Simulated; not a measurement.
# Zn2SnCuS4, r2SCAN: a self-consistent calculation at fixed positions

Program: an electronic-structure code (development build), plane waves with its own PAW datasets. The cell is a crystal's, with a point defect. It was generated, and needn't be a real material.

## Input

Lengths are in Å, energies in eV and positions fractional. Keys for the starting density, mixing and convergence are left out.

```yaml
crystal:
  lattice:
    - [0.091775, 5.556661, -0.091225]
    - [5.327259, 0.091775, -0.047746]
    - [2.756649, 2.914271, -5.344819]
  atoms:
    - { symbol: Zn, position: [0.748598, 0.248236, 0.506269] }
    - { symbol: Zn, position: [0.24253, 0.757599, 0.500537] }
    - { symbol: Sn, position: [0.002711, 0.995665, 0.995466] }
    - { symbol: Cu, position: [0.501796, 0.504123, 0.000606] }
    - { symbol: S, position: [0.616842, 0.622265, 0.253866] }
    - { symbol: S, position: [0.38041, 0.876053, 0.739387] }
    - { symbol: S, position: [0.133017, 0.121132, 0.242413] }
    - { symbol: S, position: [0.880424, 0.362811, 0.766474] }
kpoints:
  mp_grid: { grid: [4, 4, 4], shift: [0.5, 0.0, 0.0] }
magnetization:
  spin_polarized: false
scf:
  occupations: { method: fermi_dirac, width: 0.0251 }
  lower_state_search: "off"
hamiltonian:
  pseudopotentials: { kind: paw }
  xc: r2scan
basis:
  ecutwfc: 500
```

## Result

- Free energy: -22947.5317 eV per cell, -2868.4415 eV per atom (its zero depends on the PAW datasets)
- Energy extrapolated to zero smearing: -22947.5282 eV per cell
- Valence electrons: 81
- k-points at the start of the run: 32
- Spin: not polarised

Electrons near each atom are the smooth valence density's integral over a sphere (radii in Å: Zn 1.40, Sn 1.40, Cu 1.40, S 1.32). The spheres may overlap, only waves up to 11 Å⁻¹ are summed, and the values aren't ionic charges.

| Atom | Electrons |
|---|---|
| Zn 1 | 11.40 |
| Zn 2 | 11.53 |
| Sn 3 | 12.74 |
| Cu 4 | 18.71 |
| S 5 | 5.53 |
| S 6 | 5.57 |
| S 7 | 5.53 |
| S 8 | 5.61 |

Long-wave Fourier components of the smooth valence density, as its integral over the cell times exp(-iG·r), in electrons:

| h k l | d, Å | Re | Im |
|---|---|---|---|
| 0 0 1 | 5.273 | 7.97 | 0.61 |
| 1 0 1 | 4.981 | -6.34 | 0.98 |
| 1 0 0 | 4.847 | -6.01 | -0.32 |
| 0 1 1 | 4.786 | -6.35 | 0.60 |
| 0 1 0 | 4.721 | -5.22 | 0.49 |
| 1 1 1 | 3.908 | 6.93 | -0.44 |
| 1 -1 0 | 3.780 | 6.86 | -0.70 |
| 1 1 2 | 3.195 | 40.8 | 11.0 |
| 1 -1 1 | 3.088 | 39.6 | -10.7 |
| 1 1 0 | 3.087 | 40.3 | -11.4 |
| 1 -1 -1 | 3.057 | 40.3 | 11.8 |
| 1 0 2 | 3.015 | -6.27 | 1.17 |
| 0 1 2 | 2.957 | -6.43 | 0.39 |
| 1 0 -1 | 2.926 | -5.95 | -0.24 |

This state isn't known to be the ground state.
